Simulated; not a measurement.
# Re4N8, r2SCAN: a self-consistent calculation at fixed positions

Program: an electronic-structure code (development build), plane waves with its own PAW datasets. The cell matches entry 1552076 of the Crystallography Open Database, at 0.993 times its volume per atom.

## Input

Lengths are in Å, energies in eV and positions fractional. Keys for the starting density, mixing and convergence are left out.

```yaml
crystal:
  lattice:
    - [3.617061, 0.0, 0.0]
    - [0.0, 6.392262, 0.0]
    - [-1.807672, 0.0, 4.593749]
  atoms:
    - { symbol: Re, position: [0.3549, 0.34041, 0.19965] }
    - { symbol: Re, position: [0.6451, 0.84041, 0.30035] }
    - { symbol: Re, position: [0.6451, 0.65959, 0.80035] }
    - { symbol: Re, position: [0.3549, 0.15959, 0.69965] }
    - { symbol: "N", position: [0.194, 0.038, 0.0311] }
    - { symbol: "N", position: [0.806, 0.538, 0.4689] }
    - { symbol: "N", position: [0.806, 0.962, 0.9689] }
    - { symbol: "N", position: [0.194, 0.462, 0.5311] }
    - { symbol: "N", position: [0.259, 0.6381, 0.024] }
    - { symbol: "N", position: [0.741, 0.1381, 0.476] }
    - { symbol: "N", position: [0.741, 0.3619, 0.976] }
    - { symbol: "N", position: [0.259, 0.8619, 0.524] }
kpoints:
  mp_grid: { grid: [5, 3, 4], shift: [0.0, 0.0, 0.5] }
magnetization:
  spin_polarized: false
scf:
  occupations: { method: gaussian, width: 0.0339 }
  lower_state_search: "off"
hamiltonian:
  pseudopotentials: { kind: paw }
  xc: r2scan
basis:
  ecutwfc: 500
```

## Result

- Free energy: -46601.2251 eV per cell, -3883.4354 eV per atom (its zero depends on the PAW datasets)
- Energy extrapolated to zero smearing: -46601.2251 eV per cell
- Valence electrons: 100
- k-points at the start of the run: 20
- Spin: not polarised

Electrons near each atom are the smooth valence density's integral over a sphere (radii in Å: Re 1.40, N 1.02). The spheres may overlap, only waves up to 11 Å⁻¹ are summed, and the values aren't ionic charges.

| Atom | Electrons |
|---|---|
| Re 1 | 14.36 |
| Re 2 | 14.36 |
| Re 3 | 14.36 |
| Re 4 | 14.36 |
| N 5 | 5.33 |
| N 6 | 5.33 |
| N 7 | 5.33 |
| N 8 | 5.33 |
| N 9 | 5.14 |
| N 10 | 5.14 |
| N 11 | 5.14 |
| N 12 | 5.14 |

Long-wave Fourier components of the smooth valence density, as its integral over the cell times exp(-iG·r), in electrons:

| h k l | d, Å | Re | Im |
|---|---|---|---|
| 0 1 1 | 3.730 | -2.04 | 0.00 |
| 0 1 -1 | 3.730 | -2.04 | 0.00 |
| 1 0 0 | 3.366 | -18.3 | 0.00 |
| 0 2 0 | 3.196 | -4.76 | 0.00 |
| 1 1 0 | 2.978 | -14.3 | 0.00 |
| 1 -1 0 | 2.978 | 14.3 | 0.00 |
| 1 1 -1 | 2.978 | -3.98 | 0.00 |
| 1 -1 -1 | 2.978 | -3.98 | 0.00 |
| 0 2 1 | 2.624 | 21.2 | 0.00 |
| 0 2 -1 | 2.624 | -21.2 | 0.00 |
| 1 0 -2 | 2.337 | 32.0 | 0.00 |
| 1 2 0 | 2.318 | 9.04 | 0.00 |
| 1 -2 0 | 2.318 | 9.04 | 0.00 |
| 1 2 -1 | 2.317 | 3.34 | 0.00 |

This state isn't known to be the ground state.
